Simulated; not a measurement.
# PISr2Yb4Si4Rh4, RPBE: a self-consistent calculation at fixed positions

Program: an electronic-structure code (development build), plane waves with its own PAW datasets. The cell is a stack of two films. It was generated, and needn't be a real material.

## Input

Lengths are in Å, energies in eV and positions fractional. Keys for the starting density, mixing and convergence are left out.

```yaml
crystal:
  lattice:
    - [4.539685, 0.00187, 0.007939]
    - [1.212351, 7.789089, 0.01776]
    - [0.019518, 0.022316, 11.142499]
  atoms:
    - { symbol: P, position: [0.822636, 0.734866, 0.353873] }
    - { symbol: I, position: [0.563813, 0.279707, 0.149164] }
    - { symbol: Sr, position: [0.198387, 0.991721, 0.251057] }
    - { symbol: Sr, position: [0.918847, 0.553583, 0.055209] }
    - { symbol: Yb, position: [0.367074, 0.573727, 0.451251] }
    - { symbol: Yb, position: [0.882252, 0.074943, 0.738429] }
    - { symbol: Yb, position: [0.379299, 0.698456, 0.728569] }
    - { symbol: Yb, position: [0.884618, 0.204981, 0.462979] }
    - { symbol: Si, position: [0.384674, 0.003852, 0.576511] }
    - { symbol: Si, position: [0.884132, 0.505136, 0.617002] }
    - { symbol: Si, position: [0.378241, 0.273355, 0.849589] }
    - { symbol: Si, position: [0.884071, 0.772308, 0.896747] }
    - { symbol: Rh, position: [0.381632, 0.321666, 0.644904] }
    - { symbol: Rh, position: [0.873498, 0.829929, 0.547132] }
    - { symbol: Rh, position: [0.36871, 0.949705, 0.922723] }
    - { symbol: Rh, position: [0.882361, 0.449166, 0.821879] }
kpoints:
  mp_grid: { grid: [4, 3, 2], shift: [0.5, 0.5, 0.0] }
magnetization:
  spin_polarized: false
scf:
  occupations: { method: fermi_dirac }
  lower_state_search: "off"
hamiltonian:
  pseudopotentials: { kind: paw }
  xc: rpbe
basis:
  ecutwfc: 420
```

## Result

- Free energy: -98815.8879 eV per cell, -6175.9930 eV per atom (its zero depends on the PAW datasets)
- Energy extrapolated to zero smearing: -98815.5757 eV per cell
- Valence electrons: 222
- k-points at the start of the run: 12
- Spin: not polarised

Electrons near each atom are the smooth valence density's integral over a sphere (radii in Å: P 1.39, I 1.40, Sr 1.40, Yb 1.40, Si 1.40, Rh 1.40). The spheres may overlap, only waves up to 11 Å⁻¹ are summed, and the values aren't ionic charges.

| Atom | Electrons |
|---|---|
| P 1 | 4.56 |
| I 2 | 15.15 |
| Sr 3 | 8.02 |
| Sr 4 | 8.23 |
| Yb 5 | 22.10 |
| Yb 6 | 22.13 |
| Yb 7 | 22.11 |
| Yb 8 | 22.10 |
| Si 9 | 3.33 |
| Si 10 | 3.53 |
| Si 11 | 3.37 |
| Si 12 | 3.35 |
| Rh 13 | 16.39 |
| Rh 14 | 16.37 |
| Rh 15 | 16.05 |
| Rh 16 | 16.37 |

Long-wave Fourier components of the smooth valence density, as its integral over the cell times exp(-iG·r), in electrons:

| h k l | d, Å | Re | Im |
|---|---|---|---|
| 0 0 1 | 11.142 | -39.0 | 54.1 |
| 0 1 0 | 7.788 | -3.01 | -8.28 |
| 0 1 1 | 6.396 | -3.24 | 2.55 |
| 0 1 -1 | 6.372 | 16.6 | -5.19 |
| 0 0 2 | 5.571 | -2.42 | -0.27 |
| 0 1 2 | 4.540 | -20.5 | 5.40 |
| 0 1 -2 | 4.523 | 4.77 | 4.16 |
| 1 0 0 | 4.485 | -0.56 | 2.96 |
| 1 1 0 | 4.175 | 44.5 | 0.05 |
| 1 0 1 | 4.165 | -8.33 | 3.64 |
| 1 0 -1 | 4.157 | -10.3 | -6.46 |
| 1 1 1 | 3.916 | -28.3 | -15.1 |
| 1 1 -1 | 3.904 | -44.4 | -28.4 |
| 0 2 0 | 3.894 | -6.11 | -13.6 |

This state isn't known to be the ground state.
